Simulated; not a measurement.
# Sr2CuF6Se, a composed functional: a self-consistent calculation at fixed positions

Program: an electronic-structure code (development build), plane waves with its own PAW datasets. The cell is disordered. It was generated, and needn't be a real material.

## Input

Lengths are in Å, energies in eV and positions fractional. Keys for the starting density, mixing and convergence are left out.

```yaml
crystal:
  lattice:
    - [4.990007, 0.109276, 2.637585]
    - [0.029282, 5.73017, 3.131793]
    - [-1.126854, -0.705767, 4.286792]
  atoms:
    - { symbol: Sr, position: [0.490928, 0.117681, 0.37342] }
    - { symbol: Sr, position: [0.390154, 0.569314, 0.689674] }
    - { symbol: Cu, position: [0.835207, 0.556116, 0.011733] }
    - { symbol: F, position: [0.031493, 0.501839, 0.463006] }
    - { symbol: F, position: [0.98128, 0.023968, 0.438965] }
    - { symbol: Se, position: [0.872227, 0.228437, 0.772166] }
    - { symbol: F, position: [0.087219, 0.231449, 0.109318] }
    - { symbol: F, position: [0.500146, 0.834508, 0.953901] }
    - { symbol: F, position: [0.911651, 0.768355, 0.480921] }
    - { symbol: F, position: [0.782098, 0.909051, 0.974436] }
kpoints:
  mp_grid: { grid: [4, 3, 4], shift: [0.0, 0.0, 0.5] }
magnetization:
  spin_polarized: false
scf:
  occupations: { method: fermi_dirac, width: 0.0132 }
  lower_state_search: "off"
hamiltonian:
  pseudopotentials: { kind: paw }
  xc: { exchange: r2scan, correlation: pbe }
basis:
  ecutwfc: 500
```

## Result

- Free energy: -24069.9935 eV per cell, -2406.9994 eV per atom (its zero depends on the PAW datasets)
- Energy extrapolated to zero smearing: -24069.9886 eV per cell
- Valence electrons: 97
- k-points at the start of the run: 24
- Spin: not polarised

Electrons near each atom are the smooth valence density's integral over a sphere (radii in Å: Sr 1.40, Cu 1.40, F 0.96, Se 1.40). The spheres may overlap, only waves up to 11 Å⁻¹ are summed, and the values aren't ionic charges.

| Atom | Electrons |
|---|---|
| Sr 1 | 7.98 |
| Sr 2 | 7.97 |
| Cu 3 | 18.20 |
| F 4 | 6.73 |
| F 5 | 6.71 |
| Se 6 | 14.99 |
| F 7 | 6.76 |
| F 8 | 6.74 |
| F 9 | 6.69 |
| F 10 | 6.75 |

Long-wave Fourier components of the smooth valence density, as its integral over the cell times exp(-iG·r), in electrons:

| h k l | d, Å | Re | Im |
|---|---|---|---|
| 0 1 0 | 6.078 | -5.37 | -1.71 |
| 1 0 0 | 5.406 | 24.3 | 25.9 |
| 1 1 0 | 4.481 | -11.6 | -11.0 |
| 0 0 1 | 4.202 | 10.5 | 7.19 |
| 0 1 1 | 4.023 | -5.74 | -1.02 |
| 1 1 1 | 3.758 | -8.47 | -5.50 |
| 1 -1 0 | 3.707 | -3.48 | 7.09 |
| 1 0 1 | 3.601 | -9.27 | 15.5 |
| 1 0 -1 | 3.092 | 4.17 | 17.1 |
| 0 1 -1 | 3.077 | -8.91 | 7.44 |
| 0 2 0 | 3.039 | 3.64 | -12.3 |
| 1 2 1 | 2.904 | 17.5 | -5.06 |
| 1 2 0 | 2.893 | 1.90 | -3.21 |
| 0 2 1 | 2.874 | -2.22 | -4.58 |

This state isn't known to be the ground state.
